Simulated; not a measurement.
# Eu2Zn2Pb2, PBE: a self-consistent calculation at fixed positions

Program: an electronic-structure code (development build), plane waves with its own PAW datasets. The cell is a known structure type with other elements put in, then strained and with its atoms displaced. It was generated, and needn't be a real material.

## Input

Lengths are in Å, energies in eV and positions fractional. Keys for the starting density, mixing and convergence are left out.

```yaml
crystal:
  lattice:
    - [4.733839, -0.001143, 0.000279]
    - [-2.367909, 4.103394, 0.001051]
    - [0.000457, 0.002254, 7.761619]
  atoms:
    - { symbol: Eu, position: [0.985643, 0.994706, 0.252492] }
    - { symbol: Eu, position: [0.979743, 0.988551, 0.741299] }
    - { symbol: Zn, position: [0.346062, 0.670588, 0.053845] }
    - { symbol: Zn, position: [0.662742, 0.327292, 0.554086] }
    - { symbol: Pb, position: [0.332523, 0.665313, 0.466702] }
    - { symbol: Pb, position: [0.666573, 0.342283, 0.971744] }
kpoints:
  mp_grid: { grid: [5, 5, 3], shift: [0.0, 0.0, 0.5] }
magnetization:
  spin_polarized: false
scf:
  occupations: { method: fermi_dirac }
  lower_state_search: "off"
hamiltonian:
  pseudopotentials: { kind: paw }
  xc: pbe
basis:
  ecutwfc: 420
```

## Result

- Free energy: -47972.8818 eV per cell, -7995.4803 eV per atom (its zero depends on the PAW datasets)
- Energy extrapolated to zero smearing: -47972.0009 eV per cell
- Valence electrons: 86
- k-points at the start of the run: 38
- Spin: not polarised

Electrons near each atom are the smooth valence density's integral over a sphere (radii in Å: Eu 1.40, Zn 1.40, Pb 1.40). The spheres may overlap, only waves up to 11 Å⁻¹ are summed, and the values aren't ionic charges.

| Atom | Electrons |
|---|---|
| Eu 1 | 14.79 |
| Eu 2 | 14.78 |
| Zn 3 | 11.24 |
| Zn 4 | 11.25 |
| Pb 5 | 12.22 |
| Pb 6 | 12.19 |

Long-wave Fourier components of the smooth valence density, as its integral over the cell times exp(-iG·r), in electrons:

| h k l | d, Å | Re | Im |
|---|---|---|---|
| 0 0 1 | 7.762 | -0.99 | -0.40 |
| 0 1 0 | 4.103 | 4.59 | 1.47 |
| 1 -1 0 | 4.101 | 5.48 | 1.44 |
| 1 0 0 | 4.100 | 3.66 | 2.91 |
| 0 0 2 | 3.881 | 9.00 | -5.82 |
| 0 1 1 | 3.628 | 6.68 | 0.50 |
| 1 -1 -1 | 3.627 | -8.36 | -0.20 |
| 0 1 -1 | 3.626 | -9.24 | 0.39 |
| 1 -1 1 | 3.626 | 8.60 | -0.20 |
| 1 0 1 | 3.626 | -9.86 | 0.69 |
| 1 0 -1 | 3.624 | 7.33 | 0.27 |
| 0 1 2 | 2.820 | -31.3 | 0.38 |
| 1 -1 -2 | 2.819 | -30.1 | -2.79 |
| 1 0 2 | 2.819 | -30.6 | 0.57 |

This state isn't known to be the ground state.
